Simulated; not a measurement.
# OsF6P2Tl, r2SCAN: a self-consistent calculation at fixed positions

Program: an electronic-structure code (development build), plane waves with its own PAW datasets. The cell is a known structure type with other elements put in, then strained and with its atoms displaced. It was generated, and needn't be a real material.

## Input

Lengths are in Å, energies in eV and positions fractional. Keys for the starting density, mixing and convergence are left out.

```yaml
crystal:
  lattice:
    - [0.061359, 4.084931, 4.222918]
    - [4.017479, 0.035925, 4.248352]
    - [3.964502, 4.057389, 0.088902]
  atoms:
    - { symbol: Os, position: [0.020204, 0.989154, 0.989141] }
    - { symbol: F, position: [0.793272, 0.198904, 0.216918] }
    - { symbol: F, position: [0.237025, 0.762192, 0.216559] }
    - { symbol: F, position: [0.208939, 0.797573, 0.785614] }
    - { symbol: F, position: [0.80055, 0.187439, 0.800286] }
    - { symbol: F, position: [0.2255, 0.190684, 0.786164] }
    - { symbol: F, position: [0.786314, 0.782718, 0.218327] }
    - { symbol: P, position: [0.253494, 0.237792, 0.246541] }
    - { symbol: P, position: [0.746204, 0.750293, 0.760848] }
    - { symbol: Tl, position: [0.468269, 0.517911, 0.514193] }
kpoints:
  mp_grid: { grid: [4, 4, 4], shift: [0.5, 0.5, 0.0] }
magnetization:
  spin_polarized: false
scf:
  occupations: { method: fermi_dirac }
  lower_state_search: "off"
hamiltonian:
  pseudopotentials: { kind: paw }
  xc: r2scan
basis:
  ecutwfc: 500
```

## Result

- Free energy: -29214.2352 eV per cell, -2921.4235 eV per atom (its zero depends on the PAW datasets)
- Energy extrapolated to zero smearing: -29214.0596 eV per cell
- Valence electrons: 81
- k-points at the start of the run: 32
- Spin: not polarised

Electrons near each atom are the smooth valence density's integral over a sphere (radii in Å: Os 1.40, F 0.96, P 1.39, Tl 1.40). The spheres may overlap, only waves up to 11 Å⁻¹ are summed, and the values aren't ionic charges.

| Atom | Electrons |
|---|---|
| Os 1 | 19.06 |
| F 2 | 6.91 |
| F 3 | 6.89 |
| F 4 | 7.19 |
| F 5 | 6.99 |
| F 6 | 6.94 |
| F 7 | 6.81 |
| P 8 | 3.86 |
| P 9 | 3.86 |
| Tl 10 | 11.32 |

Long-wave Fourier components of the smooth valence density, as its integral over the cell times exp(-iG·r), in electrons:

| h k l | d, Å | Re | Im |
|---|---|---|---|
| 1 1 1 | 4.764 | 11.4 | 0.17 |
| 0 1 0 | 4.710 | 13.0 | 2.69 |
| 1 0 0 | 4.670 | 10.5 | -3.77 |
| 0 0 1 | 4.630 | 11.3 | 1.36 |
| 1 1 0 | 4.189 | 28.3 | -0.02 |
| 1 0 1 | 4.053 | 28.0 | 1.44 |
| 0 1 1 | 3.959 | 27.8 | 1.69 |
| 2 1 1 | 2.936 | 9.78 | 1.53 |
| 1 2 1 | 2.919 | 11.0 | 0.49 |
| 0 1 -1 | 2.891 | 10.4 | -2.58 |
| 1 0 -1 | 2.838 | 8.95 | -0.15 |
| 1 1 2 | 2.835 | 9.75 | 0.87 |
| 1 -1 0 | 2.830 | 9.79 | 1.73 |
| 2 2 1 | 2.537 | 0.09 | -1.40 |

This state isn't known to be the ground state.
